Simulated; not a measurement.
# Te2Zr2, r2SCAN: a self-consistent calculation at fixed positions

Program: an electronic-structure code (development build), plane waves with its own PAW datasets. The cell is a crystal's, with a point defect. It was generated, and needn't be a real material.

## Input

Lengths are in Å, energies in eV and positions fractional. Keys for the starting density, mixing and convergence are left out.

```yaml
crystal:
  lattice:
    - [5.720299, 3.323535, 0.045461]
    - [-1.894932, 3.303037, -0.011004]
    - [0.028975, 0.003688, 3.912865]
  atoms:
    - { symbol: Te, position: [0.173359, 0.505672, 0.510662] }
    - { symbol: Zr, position: [0.667719, 0.01044, 0.473796] }
    - { symbol: Zr, position: [0.992081, 0.985958, 0.000653] }
    - { symbol: Te, position: [0.522957, 0.492016, 0.993073] }
kpoints:
  mp_grid: { grid: [3, 5, 5], shift: [0.0, 0.0, 0.5] }
magnetization:
  spin_polarized: false
scf:
  occupations: { method: methfessel_paxton, width: 0.1983 }
  lower_state_search: "off"
hamiltonian:
  pseudopotentials: { kind: paw }
  xc: r2scan
basis:
  ecutwfc: 500
```

## Result

- Free energy: -22380.4759 eV per cell, -5595.1190 eV per atom (its zero depends on the PAW datasets)
- Energy extrapolated to zero smearing: -22380.4779 eV per cell
- Valence electrons: 56
- k-points at the start of the run: 38
- Spin: not polarised

Electrons near each atom are the smooth valence density's integral over a sphere (radii in Å: Te 1.40, Zr 1.40). The spheres may overlap, only waves up to 11 Å⁻¹ are summed, and the values aren't ionic charges.

| Atom | Electrons |
|---|---|
| Te 1 | 14.27 |
| Zr 2 | 10.16 |
| Zr 3 | 10.08 |
| Te 4 | 14.33 |

Long-wave Fourier components of the smooth valence density, as the integral over the cell of the density times exp(-iG·r), in electrons:

| h k l | d, Å | Re | Im |
|---|---|---|---|
| 1 0 0 | 6.615 | -2.24 | -1.08 |
| 0 0 1 | 3.913 | 0.08 | -0.03 |
| 0 1 0 | 3.808 | -7.36 | 0.01 |
| 1 0 1 | 3.388 | -3.63 | 5.70 |
| 1 0 -1 | 3.348 | -6.69 | 4.88 |
| 1 1 0 | 3.308 | 9.46 | 15.2 |
| 2 0 0 | 3.308 | 7.11 | -16.3 |
| 1 -1 0 | 3.292 | 7.92 | 12.2 |
| 0 1 -1 | 2.737 | 0.09 | 1.91 |
| 0 1 1 | 2.721 | -0.02 | -1.75 |
| 2 0 1 | 2.543 | 19.3 | 9.17 |
| 1 -1 1 | 2.534 | 19.2 | -12.0 |
| 1 1 1 | 2.528 | 18.3 | -11.0 |
| 1 1 -1 | 2.524 | 17.7 | -11.8 |

This state isn't known to be the ground state.
